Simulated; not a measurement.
# YV2O8K3, r2SCAN: a self-consistent calculation at fixed positions

Program: an electronic-structure code (development build), plane waves with its own PAW datasets. The cell is strained, with displaced atoms. It was generated, and needn't be a real material.

## Input

Lengths are in Å, energies in eV and positions fractional. Keys for the starting density, mixing and convergence are left out.

```yaml
crystal:
  lattice:
    - [6.23922906, 0.04944452, -0.02740491]
    - [-3.0767943, 5.31854406, 0.1121474]
    - [-0.03550506, 0.14727344, 7.375608]
  atoms:
    - { symbol: "Y", position: [0.99653708, 0.01127863, 0.50536346] }
    - { symbol: V, position: [0.66357263, 0.3370721, 0.75464434] }
    - { symbol: V, position: [0.32618698, 0.65473469, 0.24692252] }
    - { symbol: O, position: [0.66176395, 0.33648237, 0.95577125] }
    - { symbol: O, position: [0.32935801, 0.67535229, 0.03631006] }
    - { symbol: O, position: [0.35632321, 0.17531824, 0.67507241] }
    - { symbol: O, position: [0.83858423, 0.18328063, 0.66789035] }
    - { symbol: O, position: [0.83077914, 0.65194628, 0.68304036] }
    - { symbol: O, position: [0.15894199, 0.33901795, 0.30229955] }
    - { symbol: O, position: [0.16214605, 0.82672854, 0.32936091] }
    - { symbol: O, position: [0.65523828, 0.83119543, 0.33143164] }
    - { symbol: K, position: [0.65402797, 0.32974517, 0.29518063] }
    - { symbol: K, position: [0.33501979, 0.67635524, 0.71342385] }
    - { symbol: K, position: [0.99400944, 0.99673896, 0.99661287] }
kpoints:
  mp_grid: { grid: [4, 4, 3], shift: [0.5, 0.5, 0.5] }
magnetization:
  spin_polarized: false
scf:
  occupations: { method: fermi_dirac }
  lower_state_search: "off"
hamiltonian:
  pseudopotentials: { kind: paw }
  xc: r2scan
basis:
  ecutwfc: 500
```

## Result

- Free energy: -18886.2068 eV per cell, -1349.0148 eV per atom (its zero depends on the PAW datasets)
- Energy extrapolated to zero smearing: -18886.2068 eV per cell
- Valence electrons: 112
- k-points at the start of the run: 24
- Spin: not polarised

Electrons near each atom are the smooth valence density's integral over a sphere (radii in Å: Y 1.40, V 1.40, O 0.95, K 1.40). The spheres may overlap, only waves up to 11 Å⁻¹ are summed, and the values aren't ionic charges.

| Atom | Electrons |
|---|---|
| Y 1 | 8.95 |
| V 2 | 15.08 |
| V 3 | 14.43 |
| O 4 | 5.99 |
| O 5 | 5.86 |
| O 6 | 5.71 |
| O 7 | 5.69 |
| O 8 | 5.73 |
| O 9 | 5.75 |
| O 10 | 5.63 |
| O 11 | 5.65 |
| K 12 | 7.83 |
| K 13 | 7.86 |
| K 14 | 7.80 |

Long-wave Fourier components of the smooth valence density, as its integral over the cell times exp(-iG·r), in electrons:

| h k l | d, Å | Re | Im |
|---|---|---|---|
| 0 0 1 | 7.371 | -9.17 | 0.72 |
| 1 0 0 | 5.425 | -3.43 | 0.14 |
| 1 -1 0 | 5.349 | -3.98 | -0.20 |
| 0 1 0 | 5.340 | -4.38 | -0.79 |
| 0 1 1 | 4.406 | 9.64 | 0.97 |
| 1 0 1 | 4.393 | -24.2 | -1.86 |
| 1 -1 -1 | 4.387 | -24.3 | 0.21 |
| 1 0 -1 | 4.346 | 11.9 | -0.35 |
| 1 -1 1 | 4.274 | 12.9 | -0.69 |
| 0 1 -1 | 4.247 | -23.2 | 0.56 |
| 0 0 2 | 3.686 | -26.1 | 0.42 |
| 2 -1 0 | 3.119 | 37.6 | 3.93 |
| 1 1 0 | 3.114 | 37.6 | 0.71 |
| 0 1 2 | 3.089 | 19.3 | 0.88 |

This state isn't known to be the ground state.
